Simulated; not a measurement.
# YbP2Al2, a composed functional: a self-consistent calculation at fixed positions

Program: an electronic-structure code (development build), plane waves with its own PAW datasets. The cell is a known structure type with other elements put in, then strained and with its atoms displaced. It was generated, and needn't be a real material.

## Input

Lengths are in Å, energies in eV and positions fractional. Keys for the starting density, mixing and convergence are left out.

```yaml
crystal:
  lattice:
    - [2.071877, 3.543207, -0.014362]
    - [-2.101679, 3.560412, 0.010705]
    - [-0.042402, -0.003572, 7.118398]
  atoms:
    - { symbol: Yb, position: [0.990832, 0.013789, 0.999651] }
    - { symbol: P, position: [0.341217, 0.316456, 0.259352] }
    - { symbol: P, position: [0.665745, 0.66689, 0.74469] }
    - { symbol: Al, position: [0.338365, 0.334563, 0.628708] }
    - { symbol: Al, position: [0.663994, 0.663855, 0.364199] }
kpoints:
  mp_grid: { grid: [5, 5, 3], shift: [0.5, 0.0, 0.0] }
magnetization:
  spin_polarized: false
scf:
  occupations: { method: fermi_dirac }
  lower_state_search: "off"
hamiltonian:
  pseudopotentials: { kind: paw }
  xc: { exchange: slater, correlation: lyp }
basis:
  ecutwfc: 420
```

## Result

- Free energy: -15894.4079 eV per cell, -3178.8816 eV per atom (its zero depends on the PAW datasets)
- Energy extrapolated to zero smearing: -15894.3418 eV per cell
- Valence electrons: 40
- k-points at the start of the run: 38
- Spin: not polarised

Electrons near each atom are the smooth valence density's integral over a sphere (radii in Å: Yb 1.40, P 1.39, Al 1.40). The spheres may overlap, only waves up to 11 Å⁻¹ are summed, and the values aren't ionic charges.

| Atom | Electrons |
|---|---|
| Yb 1 | 22.04 |
| P 2 | 4.54 |
| P 3 | 4.51 |
| Al 4 | 2.06 |
| Al 5 | 2.08 |

Long-wave Fourier components of the smooth valence density, as its integral over the cell times exp(-iG·r), in electrons:

| h k l | d, Å | Re | Im |
|---|---|---|---|
| 0 0 1 | 7.118 | 18.7 | -0.02 |
| 0 1 0 | 3.611 | 14.9 | -1.69 |
| 1 0 0 | 3.585 | 14.5 | 1.12 |
| 0 0 2 | 3.559 | 13.0 | 0.20 |
| 1 1 0 | 3.552 | 14.6 | -0.61 |
| 0 1 1 | 3.233 | 14.7 | -1.57 |
| 1 0 -1 | 3.216 | 20.3 | 0.93 |
| 0 1 -1 | 3.208 | 20.3 | -1.26 |
| 1 0 1 | 3.188 | 14.8 | 1.16 |
| 1 1 -1 | 3.179 | 14.8 | -0.72 |
| 1 1 1 | 3.177 | 20.0 | -0.40 |
| 0 1 2 | 2.547 | 15.7 | -1.18 |
| 1 0 -2 | 2.540 | 15.9 | 0.77 |
| 0 1 -2 | 2.523 | 15.6 | -1.27 |

This state isn't known to be the ground state.
